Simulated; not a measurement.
# Ta2Ga6Ag2, r2SCAN: a self-consistent calculation at fixed positions

Program: an electronic-structure code (development build), plane waves with its own PAW datasets. The cell is a known structure type with other elements put in, then strained and with its atoms displaced. It was generated, and needn't be a real material.

## Input

Lengths are in Å, energies in eV and positions fractional. Keys for the starting density, mixing and convergence are left out.

```yaml
crystal:
  lattice:
    - [3.283072, -7.1e-05, 0.000152]
    - [1.641683, -6.83703, -0.000356]
    - [-0.000349, -0.000476, -7.535444]
  atoms:
    - { symbol: Ta, position: [0.30994, 0.465236, 0.747257] }
    - { symbol: Ta, position: [0.735594, 0.522933, 0.253101] }
    - { symbol: Ga, position: [0.891446, 0.206103, 0.762594] }
    - { symbol: Ga, position: [0.104482, 0.793535, 0.244687] }
    - { symbol: Ag, position: [0.991225, 0.000919, 0.48537] }
    - { symbol: Ag, position: [0.039156, 0.00279, 0.999302] }
    - { symbol: Ga, position: [0.680198, 0.665799, 0.56219] }
    - { symbol: Ga, position: [0.30041, 0.340502, 0.078849] }
    - { symbol: Ga, position: [0.340772, 0.358965, 0.434439] }
    - { symbol: Ga, position: [0.650107, 0.659665, 0.934027] }
kpoints:
  mp_grid: { grid: [6, 3, 3], shift: [0.0, 0.5, 0.5] }
magnetization:
  spin_polarized: false
scf:
  occupations: { method: gaussian, width: 0.072 }
  lower_state_search: "off"
hamiltonian:
  pseudopotentials: { kind: paw }
  xc: r2scan
basis:
  ecutwfc: 500
```

## Result

- Free energy: -57829.7954 eV per cell, -5782.9795 eV per atom (its zero depends on the PAW datasets)
- Energy extrapolated to zero smearing: -57829.7822 eV per cell
- Valence electrons: 142
- k-points at the start of the run: 28
- Spin: not polarised

Electrons near each atom are the smooth valence density's integral over a sphere (radii in Å: Ta 1.40, Ga 1.40, Ag 1.40). The spheres may overlap, only waves up to 11 Å⁻¹ are summed, and the values aren't ionic charges.

| Atom | Electrons |
|---|---|
| Ta 1 | 11.79 |
| Ta 2 | 11.93 |
| Ga 3 | 12.63 |
| Ga 4 | 12.60 |
| Ag 5 | 18.15 |
| Ag 6 | 18.25 |
| Ga 7 | 12.36 |
| Ga 8 | 12.44 |
| Ga 9 | 12.61 |
| Ga 10 | 12.34 |

Long-wave Fourier components of the smooth valence density, as its integral over the cell times exp(-iG·r), in electrons:

| h k l | d, Å | Re | Im |
|---|---|---|---|
| 0 0 1 | 7.535 | 0.45 | -2.70 |
| 0 1 0 | 6.837 | -7.35 | -0.15 |
| 0 1 1 | 5.064 | 11.4 | -1.44 |
| 0 1 -1 | 5.063 | -8.04 | -1.21 |
| 0 0 2 | 3.768 | 18.3 | 3.04 |
| 0 2 0 | 3.418 | 10.3 | 1.48 |
| 0 1 2 | 3.300 | 22.7 | 4.27 |
| 0 1 -2 | 3.300 | 21.6 | -0.29 |
| 1 1 0 | 3.192 | 24.3 | -2.94 |
| 1 0 0 | 3.192 | 19.9 | -2.55 |
| 0 2 1 | 3.113 | 16.6 | -3.94 |
| 0 2 -1 | 3.113 | -21.0 | 0.50 |
| 1 0 -1 | 2.940 | 12.9 | -1.48 |
| 1 1 -1 | 2.939 | -10.9 | -7.63 |

This state isn't known to be the ground state.
